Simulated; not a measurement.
# Li2N2O6, HSE06: a self-consistent calculation at fixed positions

Program: an electronic-structure code (development build), plane waves with its own PAW datasets. The cell is strained, with displaced atoms. It was generated, and needn't be a real material.

## Input

Lengths are in Å, energies in eV and positions fractional. Keys for the starting density, mixing and convergence are left out.

```yaml
crystal:
  lattice:
    - [1.900423, -4.277262, -0.004563]
    - [0.024461, 2.570284, -3.90302]
    - [5.723663, -0.003938, -0.038472]
  atoms:
    - { symbol: Li, position: [0.998486, 0.015844, 3.6e-05] }
    - { symbol: Li, position: [0.002473, 0.496236, 0.485561] }
    - { symbol: "N", position: [0.514614, 0.761342, 0.74805] }
    - { symbol: "N", position: [0.503899, 0.244429, 0.250436] }
    - { symbol: O, position: [0.995527, 0.729916, 0.759104] }
    - { symbol: O, position: [0.510161, 0.254687, 0.750148] }
    - { symbol: O, position: [0.01314, 0.286088, 0.755382] }
    - { symbol: O, position: [0.05345, 0.274759, 0.228492] }
    - { symbol: O, position: [0.490677, 0.775372, 0.26525] }
    - { symbol: O, position: [0.979087, 0.715097, 0.255632] }
kpoints:
  mp_grid: { grid: [3, 3, 2], shift: [0, 0, 0] }
magnetization:
  spin_polarized: false
scf:
  occupations: { method: fermi_dirac, width: 0.0317 }
hamiltonian:
  pseudopotentials: { kind: paw }
  xc: hse06
basis:
  ecutwfc: 420
```

## Result

The hybrid ran on the mesh above. Its free energy and density were then corrected to a 5×5×4 mesh, by adding the change that a PBE run showed between the two meshes.

- Free energy: -4540.9150 eV per cell, -454.0915 eV per atom (its zero depends on the PAW datasets)
- Valence electrons: 52
- k-points at the start of the run: 10
- Spin: not polarised

Electrons near each atom are the smooth valence density's integral over a sphere (radii in Å: Li 1.40, N 1.02, O 0.95). The spheres may overlap, only waves up to 11 Å⁻¹ are summed, and the values aren't ionic charges.

| Atom | Electrons |
|---|---|
| Li 1 | 5.06 |
| Li 2 | 5.91 |
| N 3 | 3.89 |
| N 4 | 3.91 |
| O 5 | 5.21 |
| O 6 | 5.24 |
| O 7 | 5.24 |
| O 8 | 5.25 |
| O 9 | 5.24 |
| O 10 | 5.24 |

Long-wave Fourier components of the smooth valence density, as its integral over the cell times exp(-iG·r), in electrons:

| h k l | d, Å | Re | Im |
|---|---|---|---|
| 0 0 1 | 5.035 | 0.43 | -0.17 |
| 1 -1 0 | 3.920 | -2.15 | 0.12 |
| 1 0 1 | 3.919 | -0.12 | -0.06 |
| 0 1 0 | 3.898 | -2.56 | -0.35 |
| 0 1 1 | 3.586 | 6.37 | -1.80 |
| 1 0 0 | 3.567 | 6.41 | -0.80 |
| 1 -1 1 | 3.556 | 6.74 | 0.10 |
| 1 -1 -1 | 2.774 | 1.64 | 0.52 |
| 1 0 2 | 2.768 | 1.37 | 0.21 |
| 0 1 -1 | 2.744 | 1.25 | -0.74 |
| 0 0 2 | 2.518 | -22.7 | 0.90 |
| 0 1 2 | 2.436 | -0.08 | -0.47 |
| 1 0 -1 | 2.418 | 2.08 | -0.13 |
| 1 -1 2 | 2.411 | 2.26 | -0.20 |

This state isn't known to be the ground state.
